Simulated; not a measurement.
# InDyRu2, PBE: a self-consistent calculation at fixed positions

Program: an electronic-structure code (development build), plane waves with its own PAW datasets. The cell is disordered. It was generated, and needn't be a real material.

## Input

Lengths are in Å, energies in eV and positions fractional. Keys for the starting density, mixing and convergence are left out.

```yaml
crystal:
  lattice:
    - [4.492821, -0.050831, -1.13581]
    - [-0.379225, 3.955091, 0.483139]
    - [0.106372, 0.027512, 4.645128]
  atoms:
    - { symbol: In, position: [0.48686, 0.829332, 0.456466] }
    - { symbol: Dy, position: [0.99426, 0.933662, 0.939688] }
    - { symbol: Ru, position: [0.454632, 0.495794, 0.97363] }
    - { symbol: Ru, position: [0.931986, 0.360869, 0.381254] }
kpoints:
  mp_grid: { grid: [4, 5, 4], shift: [0.0, 0.5, 0.0] }
magnetization:
  spin_polarized: false
scf:
  occupations: { method: fermi_dirac }
  lower_state_search: "off"
hamiltonian:
  pseudopotentials: { kind: paw }
  xc: pbe
basis:
  ecutwfc: 420
```

## Result

- Free energy: -27955.7673 eV per cell, -6988.9418 eV per atom (its zero depends on the PAW datasets)
- Energy extrapolated to zero smearing: -27955.3791 eV per cell
- Valence electrons: 65
- k-points at the start of the run: 42
- Spin: not polarised

Electrons near each atom are the smooth valence density's integral over a sphere (radii in Å: In 1.40, Dy 1.40, Ru 1.40). The spheres may overlap, only waves up to 11 Å⁻¹ are summed, and the values aren't ionic charges.

| Atom | Electrons |
|---|---|
| In 1 | 11.65 |
| Dy 2 | 18.07 |
| Ru 3 | 15.05 |
| Ru 4 | 14.96 |

Long-wave Fourier components of the smooth valence density, as its integral over the cell times exp(-iG·r), in electrons:

| h k l | d, Å | Re | Im |
|---|---|---|---|
| 0 0 1 | 4.508 | 8.39 | -3.32 |
| 1 0 0 | 4.491 | 5.30 | 1.44 |
| 0 1 0 | 3.948 | -1.35 | 4.82 |
| 1 0 -1 | 3.579 | 0.27 | -4.25 |
| 1 -1 0 | 3.138 | 8.44 | 8.68 |
| 0 1 1 | 3.126 | -2.99 | 9.80 |
| 1 -1 -1 | 2.899 | 23.9 | -23.3 |
| 1 0 1 | 2.893 | 6.11 | -5.22 |
| 0 1 -1 | 2.835 | 7.13 | -2.21 |
| 1 1 0 | 2.818 | 14.2 | -7.25 |
| 1 1 -1 | 2.459 | 28.9 | 10.7 |
| 1 -1 1 | 2.341 | 28.3 | 1.37 |
| 1 1 1 | 2.326 | 10.8 | 22.9 |
| 0 0 2 | 2.254 | 19.0 | 18.8 |

This state isn't known to be the ground state.
